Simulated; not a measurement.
# Ga4In4Se4, PBE with spin-orbit coupling: a self-consistent calculation at fixed positions

Program: an electronic-structure code (development build), plane waves with its own PAW datasets. The cell is a known structure type with other elements put in, then strained and with its atoms displaced. It was generated, and needn't be a real material.

## Input

Lengths are in Å, energies in eV and positions fractional. Keys for the starting density, mixing and convergence are left out.

```yaml
crystal:
  lattice:
    - [5.737576, 0.002676, -0.00684]
    - [0.006615, 14.111576, 0.027518]
    - [-0.004771, 0.007765, 3.997927]
  atoms:
    - { symbol: Ga, position: [0.02376, 0.331639, 0.985626] }
    - { symbol: Ga, position: [0.999687, 0.679629, 0.029444] }
    - { symbol: Ga, position: [0.550091, 0.19117, 0.461475] }
    - { symbol: Ga, position: [0.466471, 0.802378, 0.502586] }
    - { symbol: In, position: [0.272677, 0.440419, 0.034212] }
    - { symbol: In, position: [0.752022, 0.576289, 0.9851] }
    - { symbol: In, position: [0.775558, 0.074255, 0.574239] }
    - { symbol: In, position: [0.241413, 0.941513, 0.545854] }
    - { symbol: Se, position: [0.241712, 0.162798, 0.948559] }
    - { symbol: Se, position: [0.78156, 0.850495, 0.991133] }
    - { symbol: Se, position: [0.72568, 0.348994, 0.498486] }
    - { symbol: Se, position: [0.252518, 0.662189, 0.444235] }
kpoints:
  mp_grid: { grid: [3, 2, 5], shift: [0.0, 0.0, 0.5] }
magnetization:
  noncollinear: true
  spin_orbit: true
scf:
  occupations: { method: methfessel_paxton, width: 0.0248 }
hamiltonian:
  pseudopotentials: { kind: paw_fr }
  xc: pbe
basis:
  ecutwfc: 420
```

## Result

- Free energy: -59402.4201 eV per cell, -4950.2017 eV per atom (its zero depends on the PAW datasets)
- Energy extrapolated to zero smearing: -59402.4201 eV per cell
- Valence electrons: 168
- k-points at the start of the run: 16
- Spin: spinor wavefunctions, with every site's spin moment under 0.01 μB

Electrons near each atom are the smooth valence density's integral over a sphere (radii in Å: Ga 1.40, In 1.40, Se 1.40). The spheres may overlap, only waves up to 11 Å⁻¹ are summed, and the values aren't ionic charges.

| Atom | Electrons |
|---|---|
| Ga 1 | 12.28 |
| Ga 2 | 12.64 |
| Ga 3 | 12.29 |
| Ga 4 | 12.08 |
| In 5 | 11.61 |
| In 6 | 11.72 |
| In 7 | 11.58 |
| In 8 | 11.41 |
| Se 9 | 14.87 |
| Se 10 | 14.80 |
| Se 11 | 14.97 |
| Se 12 | 15.16 |

Long-wave Fourier components of the smooth valence density, as its integral over the cell times exp(-iG·r), in electrons:

| h k l | d, Å | Re | Im |
|---|---|---|---|
| 0 1 0 | 14.111 | -2.80 | 0.53 |
| 0 2 0 | 7.056 | -24.1 | -1.14 |
| 1 0 0 | 5.738 | 2.78 | -0.91 |
| 1 1 0 | 5.317 | -7.16 | 4.48 |
| 1 -1 0 | 5.313 | -14.9 | -2.01 |
| 0 3 0 | 4.704 | 3.18 | -2.93 |
| 1 2 0 | 4.454 | -10.7 | 0.43 |
| 1 -2 0 | 4.449 | 17.8 | 1.59 |
| 0 0 1 | 3.998 | 1.34 | 2.67 |
| 0 1 1 | 3.850 | -14.6 | 12.7 |
| 0 1 -1 | 3.843 | -27.1 | -10.0 |
| 1 3 0 | 3.639 | 29.6 | -1.66 |
| 1 -3 0 | 3.636 | 35.2 | -2.70 |
| 0 4 0 | 3.528 | -40.3 | 7.11 |

This state isn't known to be the ground state.
